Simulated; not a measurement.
# Ni2Sb4, r2SCAN: a self-consistent calculation at fixed positions

Program: an electronic-structure code (development build), plane waves with its own PAW datasets. The cell is strained, with displaced atoms. It was generated, and needn't be a real material.

## Input

Lengths are in Å, energies in eV and positions fractional. Keys for the starting density, mixing and convergence are left out.

```yaml
crystal:
  lattice:
    - [5.282771, -0.011933, 0.00489]
    - [-0.014545, 6.433746, -0.130723]
    - [0.003283, -0.072015, 3.522542]
  atoms:
    - { symbol: Ni, position: [0.003315, 0.007338, 0.983525] }
    - { symbol: Ni, position: [0.49839, 0.490273, 0.471689] }
    - { symbol: Sb, position: [0.223543, 0.358782, 0.975687] }
    - { symbol: Sb, position: [0.791394, 0.640164, 0.020796] }
    - { symbol: Sb, position: [0.693465, 0.122214, 0.50037] }
    - { symbol: Sb, position: [0.250457, 0.82905, 0.463673] }
kpoints:
  mp_grid: { grid: [4, 3, 5], shift: [0.0, 0.0, 0.5] }
magnetization:
  spin_polarized: false
scf:
  occupations: { method: fermi_dirac, width: 0.0395 }
  lower_state_search: "off"
hamiltonian:
  pseudopotentials: { kind: paw }
  xc: r2scan
basis:
  ecutwfc: 500
```

## Result

- Free energy: -37687.4407 eV per cell, -6281.2401 eV per atom (its zero depends on the PAW datasets)
- Energy extrapolated to zero smearing: -37687.4326 eV per cell
- Valence electrons: 96
- k-points at the start of the run: 31
- Spin: not polarised

Electrons near each atom are the smooth valence density's integral over a sphere (radii in Å: Ni 1.38, Sb 1.40). The spheres may overlap, only waves up to 11 Å⁻¹ are summed, and the values aren't ionic charges.

| Atom | Electrons |
|---|---|
| Ni 1 | 18.05 |
| Ni 2 | 18.12 |
| Sb 3 | 13.26 |
| Sb 4 | 13.22 |
| Sb 5 | 13.18 |
| Sb 6 | 13.20 |

Long-wave Fourier components of the smooth valence density, as its integral over the cell times exp(-iG·r), in electrons:

| h k l | d, Å | Re | Im |
|---|---|---|---|
| 0 1 0 | 6.430 | -0.93 | 0.53 |
| 1 0 0 | 5.283 | 0.88 | -1.52 |
| 1 -1 0 | 4.091 | 24.8 | -1.53 |
| 1 1 0 | 4.073 | 25.2 | 5.67 |
| 0 0 1 | 3.520 | 0.21 | -3.10 |
| 0 2 0 | 3.215 | 19.7 | -1.11 |
| 0 1 -1 | 3.142 | 1.42 | -4.13 |
| 0 1 1 | 3.036 | 8.97 | 1.53 |
| 1 0 1 | 2.932 | 33.9 | 3.78 |
| 1 0 -1 | 2.927 | 33.0 | -3.69 |
| 1 -2 0 | 2.752 | -31.0 | 5.19 |
| 1 2 0 | 2.741 | 29.5 | 3.73 |
| 1 -1 1 | 2.705 | 21.5 | 1.53 |
| 1 1 -1 | 2.696 | -22.5 | -2.11 |

This state isn't known to be the ground state.
